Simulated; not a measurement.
# Pr2Al2Si2, PBE: a self-consistent calculation at fixed positions

Program: an electronic-structure code (development build), plane waves with its own PAW datasets. The cell is a known structure type with other elements put in, at an estimated volume. It was generated, and needn't be a real material.

## Input

Lengths are in Å, energies in eV and positions fractional. Keys for the starting density, mixing and convergence are left out.

```yaml
crystal:
  lattice:
    - [0.0, 4.269973, 0.0]
    - [4.269973, 0.0, 0.0]
    - [2.134986, 2.134986, -7.349023]
  atoms:
    - { symbol: Pr, position: [0.5829, 0.5829, 0.8342] }
    - { symbol: Pr, position: [0.3329, 0.8329, 0.3342] }
    - { symbol: Al, position: [0.1686, 0.1686, 0.6628] }
    - { symbol: Al, position: [0.9186, 0.4186, 0.1628] }
    - { symbol: Si, position: [0.0, 0.0, 0.0] }
    - { symbol: Si, position: [0.75, 0.25, 0.5] }
kpoints:
  mp_grid: { grid: [5, 5, 3], shift: [0.0, 0.0, 0.5] }
magnetization:
  spin_polarized: false
scf:
  occupations: { method: cold, width: 0.0413 }
  lower_state_search: "off"
hamiltonian:
  pseudopotentials: { kind: paw }
  xc: pbe
basis:
  ecutwfc: 420
```

## Result

- Free energy: -16217.8757 eV per cell, -2702.9793 eV per atom (its zero depends on the PAW datasets)
- Energy extrapolated to zero smearing: -16217.8727 eV per cell
- Valence electrons: 40
- k-points at the start of the run: 24
- Spin: not polarised

Electrons near each atom are the smooth valence density's integral over a sphere (radii in Å: Pr 1.40, Al 1.40, Si 1.40). The spheres may overlap, only waves up to 11 Å⁻¹ are summed, and the values aren't ionic charges.

| Atom | Electrons |
|---|---|
| Pr 1 | 10.38 |
| Pr 2 | 10.38 |
| Al 3 | 2.28 |
| Al 4 | 2.28 |
| Si 5 | 3.40 |
| Si 6 | 3.40 |

Long-wave Fourier components of the smooth valence density, as its integral over the cell times exp(-iG·r), in electrons:

| h k l | d, Å | Re | Im |
|---|---|---|---|
| 0 1 0 | 4.100 | -1.38 | 7.09 |
| 1 0 0 | 4.100 | -7.09 | -1.38 |
| 0 1 1 | 4.100 | -1.38 | -7.09 |
| 1 0 1 | 4.100 | -7.09 | 1.38 |
| 0 0 2 | 3.675 | -4.42 | 10.6 |
| 0 1 -1 | 3.219 | -5.47 | 6.68 |
| 1 0 2 | 3.219 | 6.68 | -5.47 |
| 0 1 2 | 3.219 | -5.47 | -6.68 |
| 1 0 -1 | 3.219 | 6.68 | 5.47 |
| 1 1 0 | 2.793 | 6.35 | -9.10 |
| 1 1 2 | 2.793 | 6.35 | 9.10 |
| 1 -1 1 | 2.793 | 6.35 | 9.10 |
| 1 -1 -1 | 2.793 | 6.35 | -9.10 |
| 0 1 3 | 2.421 | 5.82 | 1.75 |

This state isn't known to be the ground state.
